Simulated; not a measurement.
# O8Ni4Fe2, a composed functional: a self-consistent calculation at fixed positions

Program: an electronic-structure code (development build), plane waves with its own PAW datasets. The cell is a known structure type with other elements put in, at an estimated volume. It was generated, and needn't be a real material.

## Input

Lengths are in Å, energies in eV and positions fractional. Keys for the starting density, mixing and convergence are left out.

```yaml
crystal:
  lattice:
    - [0.0, 4.15734027, 4.15734027]
    - [4.15734027, 0.0, 4.15734027]
    - [4.15734027, 4.15734027, 0.0]
  atoms:
    - { symbol: O, position: [0.2639, 0.2639, 0.2639] }
    - { symbol: O, position: [0.2917, 0.7361, 0.7361] }
    - { symbol: O, position: [0.2639, 0.2639, 0.7083] }
    - { symbol: O, position: [0.7361, 0.2917, 0.7361] }
    - { symbol: O, position: [0.7083, 0.2639, 0.2639] }
    - { symbol: O, position: [0.7361, 0.7361, 0.7361] }
    - { symbol: O, position: [0.2639, 0.7083, 0.2639] }
    - { symbol: O, position: [0.7361, 0.7361, 0.2917] }
    - { symbol: Ni, position: [0.5, 0.5, 0.5] }
    - { symbol: Ni, position: [0.0, 0.5, 0.5] }
    - { symbol: Ni, position: [0.5, 0.5, 0.0] }
    - { symbol: Ni, position: [0.5, 0.0, 0.5] }
    - { symbol: Fe, position: [0.125, 0.125, 0.125] }
    - { symbol: Fe, position: [0.875, 0.875, 0.875] }
kpoints:
  mp_grid: { grid: [4, 4, 4], shift: [0.0, 0.0, 0.0] }
magnetization:
  spin_polarized: false
scf:
  occupations: { method: fermi_dirac, width: 0.0288 }
  lower_state_search: "off"
hamiltonian:
  pseudopotentials: { kind: paw }
  xc: { exchange: { b88: 0.81, rpbe: 0.19 }, correlation: pbe }
basis:
  ecutwfc: 420
```

## Result

- Free energy: -36903.8573 eV per cell, -2635.9898 eV per atom (its zero depends on the PAW datasets)
- Energy extrapolated to zero smearing: -36903.8373 eV per cell
- Valence electrons: 152
- k-points at the start of the run: 8
- Spin: not polarised

Electrons near each atom are the smooth valence density's integral over a sphere (radii in Å: O 0.95, Ni 1.38, Fe 1.40). The spheres may overlap, only waves up to 11 Å⁻¹ are summed, and the values aren't ionic charges.

| Atom | Electrons |
|---|---|
| O 1 | 5.63 |
| O 2 | 5.63 |
| O 3 | 5.63 |
| O 4 | 5.63 |
| O 5 | 5.63 |
| O 6 | 5.63 |
| O 7 | 5.63 |
| O 8 | 5.63 |
| Ni 9 | 18.31 |
| Ni 10 | 18.31 |
| Ni 11 | 18.31 |
| Ni 12 | 18.31 |
| Fe 13 | 15.59 |
| Fe 14 | 15.59 |

Long-wave Fourier components of the smooth valence density, as its integral over the cell times exp(-iG·r), in electrons:

| h k l | d, Å | Re | Im |
|---|---|---|---|
| 0 0 1 | 4.801 | -17.8 | 0.00 |
| 0 1 0 | 4.801 | -17.8 | 0.00 |
| 1 0 0 | 4.801 | -17.8 | 0.00 |
| 1 1 1 | 4.801 | 17.8 | 0.00 |
| 0 1 -1 | 2.940 | 23.4 | 0.00 |
| 1 0 -1 | 2.940 | 23.4 | 0.00 |
| 1 1 2 | 2.940 | -23.4 | 0.00 |
| 1 2 1 | 2.940 | -23.4 | 0.00 |
| 1 -1 0 | 2.940 | 23.4 | 0.00 |
| 2 1 1 | 2.940 | -23.4 | 0.00 |
| 1 1 -1 | 2.507 | 37.5 | 0.00 |
| 1 2 0 | 2.507 | -37.5 | 0.00 |
| 2 1 0 | 2.507 | -37.5 | 0.00 |
| 2 2 1 | 2.507 | -37.5 | 0.00 |

This state isn't known to be the ground state.
